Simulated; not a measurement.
# KIr4O8, r2SCAN: a self-consistent calculation at fixed positions

Program: an electronic-structure code (development build), plane waves with its own PAW datasets. The cell is a slab in vacuum. It was generated, and needn't be a real material.

## Input

Lengths are in Å, energies in eV and positions fractional. Keys for the starting density, mixing and convergence are left out.

```yaml
crystal:
  lattice:
    - [7.358723, 0.0, 0.0]
    - [-0.630452, 3.028855, 0.0]
    - [0.0, 0.0, 17.199048]
  atoms:
    - { symbol: K, position: [0.999927, 0.189808, 0.227303] }
    - { symbol: Ir, position: [0.521968, 0.959592, 0.306857] }
    - { symbol: Ir, position: [0.178162, 0.806501, 0.017592] }
    - { symbol: Ir, position: [0.489118, 0.443393, 0.15248] }
    - { symbol: Ir, position: [0.827169, 0.133065, 0.036083] }
    - { symbol: O, position: [0.383562, 0.36184, 0.347687] }
    - { symbol: O, position: [0.290243, 0.367692, 0.070015] }
    - { symbol: O, position: [0.612615, 0.020429, 0.110071] }
    - { symbol: O, position: [0.704456, 0.021812, 0.386326] }
    - { symbol: O, position: [0.643415, 0.524503, 0.253223] }
    - { symbol: O, position: [0.056701, 0.716146, 0.372596] }
    - { symbol: O, position: [0.355695, 0.86225, 0.207972] }
    - { symbol: O, position: [0.945498, 0.696649, 0.085497] }
kpoints:
  mp_grid: { grid: [3, 6, 1], shift: [0.0, 0.0, 0.0] }
magnetization:
  spin_polarized: false
scf:
  occupations: { method: gaussian, width: 0.0276 }
  lower_state_search: "off"
hamiltonian:
  pseudopotentials: { kind: paw }
  xc: r2scan
basis:
  ecutwfc: 500
```

## Result

- Free energy: -53864.2021 eV per cell, -4143.4002 eV per atom (its zero depends on the PAW datasets)
- Energy extrapolated to zero smearing: -53864.1973 eV per cell
- Valence electrons: 125
- k-points at the start of the run: 10
- Spin: not polarised

Electrons near each atom are the smooth valence density's integral over a sphere (radii in Å: K 1.40, Ir 1.40, O 0.95). The spheres may overlap, only waves up to 11 Å⁻¹ are summed, and the values aren't ionic charges.

| Atom | Electrons |
|---|---|
| K 1 | 7.82 |
| Ir 2 | 16.56 |
| Ir 3 | 15.98 |
| Ir 4 | 16.58 |
| Ir 5 | 16.08 |
| O 6 | 5.60 |
| O 7 | 5.77 |
| O 8 | 5.83 |
| O 9 | 5.39 |
| O 10 | 5.77 |
| O 11 | 5.14 |
| O 12 | 5.73 |
| O 13 | 5.71 |

Long-wave Fourier components of the smooth valence density, as its integral over the cell times exp(-iG·r), in electrons:

| h k l | d, Å | Re | Im |
|---|---|---|---|
| 0 0 1 | 17.199 | 42.0 | -77.5 |
| 0 0 2 | 8.600 | 0.10 | -18.0 |
| 1 0 0 | 7.204 | -16.3 | 0.50 |
| 1 0 1 | 6.645 | 12.7 | 20.2 |
| 1 0 -1 | 6.645 | 7.36 | -28.3 |
| 0 0 3 | 5.733 | 27.6 | -20.2 |
| 1 0 2 | 5.522 | 28.0 | -2.61 |
| 1 0 -2 | 5.522 | 29.3 | -2.74 |
| 1 0 3 | 4.486 | 14.3 | -10.5 |
| 1 0 -3 | 4.486 | 8.41 | 7.46 |
| 0 0 4 | 4.300 | 1.85 | -25.6 |
| 1 0 4 | 3.692 | 20.3 | -4.83 |
| 1 0 -4 | 3.692 | 12.7 | -2.32 |
| 2 0 0 | 3.602 | 12.5 | -1.50 |

This state isn't known to be the ground state.
